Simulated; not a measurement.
# Ga2Th, r2SCAN: a self-consistent calculation at fixed positions

Program: an electronic-structure code (development build), plane waves with its own PAW datasets. The cell is a known structure type with other elements put in, at an estimated volume. It was generated, and needn't be a real material.

## Input

Lengths are in Å, energies in eV and positions fractional. Keys for the starting density, mixing and convergence are left out.

```yaml
crystal:
  lattice:
    - [3.998569, 0.0, 0.0]
    - [-1.999285, 3.462863, 0.0]
    - [0.0, 0.0, 4.567874]
  atoms:
    - { symbol: Ga, position: [0.3333, 0.6667, 0.5] }
    - { symbol: Ga, position: [0.6666, 0.3333, 0.5] }
    - { symbol: Th, position: [0.0, 0.0, 0.0] }
kpoints:
  mp_grid: { grid: [5, 5, 4], shift: [0.0, 0.0, 0.5] }
magnetization:
  spin_polarized: false
scf:
  occupations: { method: gaussian, width: 0.1065 }
  lower_state_search: "off"
hamiltonian:
  pseudopotentials: { kind: paw }
  xc: r2scan
basis:
  ecutwfc: 500
```

## Result

- Free energy: -20826.9718 eV per cell, -6942.3239 eV per atom (its zero depends on the PAW datasets)
- Energy extrapolated to zero smearing: -20826.9696 eV per cell
- Valence electrons: 38
- k-points at the start of the run: 18
- Spin: not polarised

Electrons near each atom are the smooth valence density's integral over a sphere (radii in Å: Ga 1.40, Th 1.40). The spheres may overlap, only waves up to 11 Å⁻¹ are summed, and the values aren't ionic charges.

| Atom | Electrons |
|---|---|
| Ga 1 | 12.56 |
| Ga 2 | 12.56 |
| Th 3 | 8.51 |

Long-wave Fourier components of the smooth valence density, as its integral over the cell times exp(-iG·r), in electrons:

| h k l | d, Å | Re | Im |
|---|---|---|---|
| 0 0 1 | 4.568 | -14.8 | 0.00 |
| 0 1 0 | 3.463 | -5.03 | 0.00 |
| 1 0 0 | 3.463 | -5.03 | 0.00 |
| 1 -1 0 | 3.463 | -5.03 | 0.00 |
| 0 1 1 | 2.760 | 11.8 | 0.00 |
| 0 1 -1 | 2.760 | 11.8 | 0.00 |
| 1 0 1 | 2.760 | 11.8 | 0.00 |
| 1 0 -1 | 2.760 | 11.8 | 0.00 |
| 1 -1 1 | 2.760 | 11.8 | 0.00 |
| 1 -1 -1 | 2.760 | 11.8 | 0.00 |
| 0 0 2 | 2.284 | 17.0 | 0.00 |
| 1 1 0 | 1.999 | 14.8 | 0.00 |
| 1 -2 0 | 1.999 | 14.8 | 0.00 |
| 2 -1 0 | 1.999 | 14.8 | 0.01 |

This state isn't known to be the ground state.
